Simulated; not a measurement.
# P4Co2, BLYP: a self-consistent calculation at fixed positions

Program: an electronic-structure code (development build), plane waves with its own PAW datasets. The cell is a known structure type with other elements put in, at an estimated volume. It was generated, and needn't be a real material.

## Input

Lengths are in Å, energies in eV and positions fractional. Keys for the starting density, mixing and convergence are left out.

```yaml
crystal:
  lattice:
    - [5.196974, 0.0, 0.0]
    - [0.0, 5.679144, 0.0]
    - [0.0, 0.0, 3.444416]
  atoms:
    - { symbol: P, position: [0.25, 0.34489, 0.0] }
    - { symbol: P, position: [0.75, 0.65511, 0.0] }
    - { symbol: P, position: [0.75, 0.15511, 0.5] }
    - { symbol: P, position: [0.25, 0.84489, 0.5] }
    - { symbol: Co, position: [0.0, 0.0, 0.0] }
    - { symbol: Co, position: [0.5, 0.5, 0.5] }
kpoints:
  mp_grid: { grid: [4, 3, 5], shift: [0.5, 0.5, 0.0] }
magnetization:
  spin_polarized: false
scf:
  occupations: { method: fermi_dirac, width: 0.0219 }
  lower_state_search: "off"
hamiltonian:
  pseudopotentials: { kind: paw }
  xc: blyp
basis:
  ecutwfc: 420
```

## Result

- Free energy: -13307.4537 eV per cell, -2217.9089 eV per atom (its zero depends on the PAW datasets)
- Energy extrapolated to zero smearing: -13307.4496 eV per cell
- Valence electrons: 54
- k-points at the start of the run: 12
- Spin: not polarised

Electrons near each atom are the smooth valence density's integral over a sphere (radii in Å: P 1.39, Co 1.39). The spheres may overlap, only waves up to 11 Å⁻¹ are summed, and the values aren't ionic charges.

| Atom | Electrons |
|---|---|
| P 1 | 4.33 |
| P 2 | 4.33 |
| P 3 | 4.33 |
| P 4 | 4.33 |
| Co 5 | 17.10 |
| Co 6 | 17.10 |

Long-wave Fourier components of the smooth valence density, as the integral over the cell of the density times exp(-iG·r), in electrons:

| h k l | d, Å | Re | Im |
|---|---|---|---|
| 1 1 0 | 3.834 | 28.0 | 0.00 |
| 1 -1 0 | 3.834 | 28.0 | 0.00 |
| 0 1 1 | 2.945 | 21.3 | 0.00 |
| 0 1 -1 | 2.945 | 21.3 | 0.00 |
| 1 0 1 | 2.871 | 24.7 | 0.00 |
| 1 0 -1 | 2.871 | 24.7 | 0.00 |
| 0 2 0 | 2.840 | 22.3 | 0.00 |
| 2 0 0 | 2.599 | 18.5 | 0.00 |
| 1 1 1 | 2.562 | -3.69 | 0.00 |
| 1 1 -1 | 2.562 | -3.69 | 0.00 |
| 1 -1 1 | 2.562 | 3.69 | 0.00 |
| 1 -1 -1 | 2.562 | 3.69 | 0.00 |
| 1 2 0 | 2.492 | 3.82 | 0.00 |
| 1 -2 0 | 2.492 | -3.82 | 0.00 |

This state isn't known to be the ground state. Spin polarisation was switched off, and a magnetic state may lie much lower.
